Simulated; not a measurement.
# Rh3Gd3Cd3, PBE: a self-consistent calculation at fixed positions

Program: an electronic-structure code (development build), plane waves with its own PAW datasets. The cell is a known structure type with other elements put in, at an estimated volume. It was generated, and needn't be a real material.

## Input

Lengths are in Å, energies in eV and positions fractional. Keys for the starting density, mixing and convergence are left out.

```yaml
crystal:
  lattice:
    - [7.79461146, 0.0, 0.0]
    - [-3.89730573, 6.75033524, 0.0]
    - [0.0, 0.0, 4.19917719]
  atoms:
    - { symbol: Rh, position: [0.3333, 0.6667, 0.5] }
    - { symbol: Rh, position: [0.6667, 0.3333, 0.5] }
    - { symbol: Gd, position: [0.41365, 0.0, 0.0] }
    - { symbol: Gd, position: [0.58635, 0.58635, 0.0] }
    - { symbol: Gd, position: [0.0, 0.41365, 0.0] }
    - { symbol: Rh, position: [0.0, 0.0, 0.0] }
    - { symbol: Cd, position: [0.7574, 0.0, 0.5] }
    - { symbol: Cd, position: [0.2426, 0.2426, 0.5] }
    - { symbol: Cd, position: [0.0, 0.7574, 0.5] }
kpoints:
  mp_grid: { grid: [3, 3, 4], shift: [0.0, 0.0, 0.5] }
magnetization:
  spin_polarized: true
scf:
  occupations: { method: fermi_dirac }
hamiltonian:
  pseudopotentials: { kind: paw }
  xc: pbe
basis:
  ecutwfc: 420
```

## Result

- Free energy: -71973.3987 eV per cell, -7997.0443 eV per atom (its zero depends on the PAW datasets)
- Energy extrapolated to zero smearing: -71973.3145 eV per cell
- Valence electrons: 165
- k-points at the start of the run: 18 (the crystal's symmetry wasn't imposed)
- Spin: collinear
- Total spin moment of the cell: about -7.0 μB

Electrons near each atom are the smooth valence density's integral over a sphere (radii in Å: Rh 1.40, Gd 1.40, Cd 1.40). The spheres may overlap, only waves up to 11 Å⁻¹ are summed, and the values aren't ionic charges. The spin moments are the program's own, from other spheres that don't overlap.

| Atom | Electrons | Spin moment, μB |
|---|---|---|
| Rh 1 | 16.08 | 0.01 |
| Rh 2 | 16.08 | 0.01 |
| Gd 3 | 15.59 | -6.95 |
| Gd 4 | 15.59 | -6.95 |
| Gd 5 | 15.59 | 6.95 |
| Rh 6 | 16.14 | 0.01 |
| Cd 7 | 18.77 | 0.00 |
| Cd 8 | 18.77 | 0.00 |
| Cd 9 | 18.76 | 0.00 |

Long-wave Fourier components of the smooth valence density, as its integral over the cell times exp(-iG·r), in electrons:

| h k l | d, Å | Re | Im |
|---|---|---|---|
| 0 1 0 | 6.750 | 8.79 | 0.00 |
| 1 0 0 | 6.750 | 8.79 | 0.00 |
| 1 -1 0 | 6.750 | 8.78 | 0.00 |
| 0 0 1 | 4.199 | -22.4 | 0.00 |
| 1 1 0 | 3.897 | 8.93 | 5.68 |
| 1 -2 0 | 3.897 | 8.93 | 5.68 |
| 2 -1 0 | 3.897 | 8.93 | -5.68 |
| 0 1 1 | 3.566 | -0.28 | 0.00 |
| 0 1 -1 | 3.566 | -0.28 | 0.00 |
| 1 0 1 | 3.566 | -0.28 | 0.00 |
| 1 0 -1 | 3.566 | -0.28 | 0.00 |
| 1 -1 1 | 3.566 | -0.26 | 0.00 |
| 1 -1 -1 | 3.566 | -0.26 | 0.00 |
| 0 2 0 | 3.375 | 7.66 | 0.00 |

This state isn't known to be the ground state.
